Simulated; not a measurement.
# Pd2Mn6Cl2, PBE +U: a self-consistent calculation at fixed positions

Program: an electronic-structure code (development build), plane waves with its own PAW datasets. The cell is a known structure type with other elements put in, at an estimated volume. It was generated, and needn't be a real material.

## Input

Lengths are in Å, energies in eV and positions fractional. Keys for the starting density, mixing and convergence are left out.

```yaml
crystal:
  lattice:
    - [4.29184973, 0.0, 0.0]
    - [0.0, 4.29184973, 0.0]
    - [0.0, 0.0, 8.58369946]
  atoms:
    - { symbol: Pd, position: [0.0, 0.0, 0.0] }
    - { symbol: Pd, position: [0.0, 0.0, 0.5] }
    - { symbol: Mn, position: [0.0, 0.5, 0.25] }
    - { symbol: Mn, position: [0.0, 0.5, 0.75] }
    - { symbol: Mn, position: [0.5, 0.0, 0.25] }
    - { symbol: Mn, position: [0.5, 0.0, 0.75] }
    - { symbol: Mn, position: [0.5, 0.5, 0.0] }
    - { symbol: Mn, position: [0.5, 0.5, 0.5] }
    - { symbol: Cl, position: [0.5, 0.5, 0.25] }
    - { symbol: Cl, position: [0.5, 0.5, 0.75] }
kpoints:
  mp_grid: { grid: [4, 4, 2], shift: [0.5, 0.5, 0.5] }
magnetization:
  spin_polarized: true
scf:
  occupations: { method: fermi_dirac }
hamiltonian:
  pseudopotentials: { kind: paw }
  xc: pbe
  hubbard:
    projectors: all-electron-ortho-atomic
    sites:
      - { species: Mn, l: d, u_eff: 3.94 }
      - { species: Pd, l: d, u_eff: 3.58 }
      - { species: Cl, l: p, u_eff: 0.0 }
    v: [{ species: [Mn, Cl], l: [d, p], v: 0.46, r_cut: 2.575 }]
basis:
  ecutwfc: 420
```

## Result

- Free energy: -39480.0873 eV per cell, -3948.0087 eV per atom (its zero depends on the PAW datasets)
- Energy extrapolated to zero smearing: -39480.0355 eV per cell
- Valence electrons: 140
- k-points at the start of the run: 3
- Spin: collinear
- Total spin moment of the cell: about -7.8 μB

Electrons near each atom are the smooth valence density's integral over a sphere (radii in Å: Pd 1.40, Mn 1.40, Cl 1.28). The spheres may overlap, only waves up to 11 Å⁻¹ are summed, and the values aren't ionic charges. The spin moments are the program's own, from other spheres that don't overlap.

| Atom | Electrons | Spin moment, μB |
|---|---|---|
| Pd 1 | 17.23 | -0.04 |
| Pd 2 | 17.23 | -0.04 |
| Mn 3 | 14.52 | -3.61 |
| Mn 4 | 14.52 | -3.61 |
| Mn 5 | 14.52 | -3.61 |
| Mn 6 | 14.52 | -3.61 |
| Mn 7 | 14.48 | 3.71 |
| Mn 8 | 14.48 | 3.71 |
| Cl 9 | 7.13 | 0.00 |
| Cl 10 | 7.13 | 0.00 |

Long-wave Fourier components of the smooth valence density, as its integral over the cell times exp(-iG·r), in electrons:

| h k l | d, Å | Re | Im |
|---|---|---|---|
| 0 0 2 | 4.292 | -5.18 | 0.00 |
| 0 1 0 | 4.292 | -4.97 | 0.00 |
| 1 0 0 | 4.292 | -4.97 | 0.00 |
| 0 1 2 | 3.035 | 9.77 | 0.00 |
| 0 1 -2 | 3.035 | 9.77 | 0.00 |
| 1 0 2 | 3.035 | 9.77 | 0.00 |
| 1 0 -2 | 3.035 | 9.77 | 0.00 |
| 1 1 0 | 3.035 | 9.68 | 0.00 |
| 1 -1 0 | 3.035 | 9.68 | 0.00 |
| 1 1 2 | 2.478 | 68.9 | 0.00 |
| 1 1 -2 | 2.478 | 68.9 | 0.00 |
| 1 -1 2 | 2.478 | 68.9 | 0.00 |
| 1 -1 -2 | 2.478 | 68.9 | 0.00 |
| 0 0 4 | 2.146 | 68.7 | 0.00 |

This state isn't known to be the ground state.
